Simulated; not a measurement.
# KF6RhRb2, PBE with spin-orbit coupling: a self-consistent calculation at fixed positions

Program: an electronic-structure code (development build), plane waves with its own PAW datasets. The cell matches entry 1539954 of the Crystallography Open Database, at 1.046 times its volume per atom.

## Input

Lengths are in Å, energies in eV and positions fractional. Keys for the starting density, mixing and convergence are left out.

```yaml
crystal:
  lattice:
    - [0.0, 4.504829, 4.504829]
    - [4.504829, 0.0, 4.504829]
    - [4.504829, 4.504829, 0.0]
  atoms:
    - { symbol: K, position: [0.5, 0.5, 0.5] }
    - { symbol: F, position: [0.776, 0.224, 0.224] }
    - { symbol: F, position: [0.224, 0.776, 0.224] }
    - { symbol: F, position: [0.224, 0.776, 0.776] }
    - { symbol: F, position: [0.776, 0.224, 0.776] }
    - { symbol: F, position: [0.224, 0.224, 0.776] }
    - { symbol: F, position: [0.776, 0.776, 0.224] }
    - { symbol: Rh, position: [0.0, 0.0, 0.0] }
    - { symbol: Rb, position: [0.25, 0.25, 0.25] }
    - { symbol: Rb, position: [0.75, 0.75, 0.75] }
kpoints:
  mp_grid: { grid: [4, 4, 4], shift: [0.0, 0.0, 0.0] }
magnetization:
  noncollinear: true
  spin_orbit: true
scf:
  occupations: { method: fermi_dirac }
hamiltonian:
  pseudopotentials: { kind: paw_fr }
  xc: pbe
basis:
  ecutwfc: 420
```

## Result

- Free energy: -19335.5259 eV per cell, -1933.5526 eV per atom (its zero depends on the PAW datasets)
- Energy extrapolated to zero smearing: -19335.5258 eV per cell
- Valence electrons: 86
- k-points at the start of the run: 8
- Spin: spinor wavefunctions, with every site's spin moment under 0.01 μB

Electrons near each atom are the smooth valence density's integral over a sphere (radii in Å: K 1.40, F 0.96, Rh 1.40, Rb 1.40). The spheres may overlap, only waves up to 11 Å⁻¹ are summed, and the values aren't ionic charges.

| Atom | Electrons |
|---|---|
| K 1 | 7.94 |
| F 2 | 6.69 |
| F 3 | 6.69 |
| F 4 | 6.69 |
| F 5 | 6.69 |
| F 6 | 6.69 |
| F 7 | 6.69 |
| Rh 8 | 16.43 |
| Rb 9 | 7.43 |
| Rb 10 | 7.43 |

Long-wave Fourier components of the smooth valence density, as its integral over the cell times exp(-iG·r), in electrons:

| h k l | d, Å | Re | Im |
|---|---|---|---|
| 0 0 1 | 5.202 | 13.4 | 0.00 |
| 0 1 0 | 5.202 | 13.4 | 0.00 |
| 1 0 0 | 5.202 | 13.4 | 0.00 |
| 1 1 1 | 5.202 | 13.4 | 0.00 |
| 0 1 1 | 4.505 | 21.3 | 0.00 |
| 1 0 1 | 4.505 | 21.3 | 0.00 |
| 1 1 0 | 4.505 | 21.3 | 0.00 |
| 0 1 -1 | 3.185 | 15.1 | 0.00 |
| 1 0 -1 | 3.185 | 15.1 | 0.00 |
| 1 1 2 | 3.185 | 15.1 | 0.00 |
| 1 2 1 | 3.185 | 15.1 | 0.00 |
| 1 -1 0 | 3.185 | 15.1 | 0.00 |
| 2 1 1 | 3.185 | 15.1 | 0.00 |
| 0 1 2 | 2.716 | 3.53 | 0.00 |

This state isn't known to be the ground state.
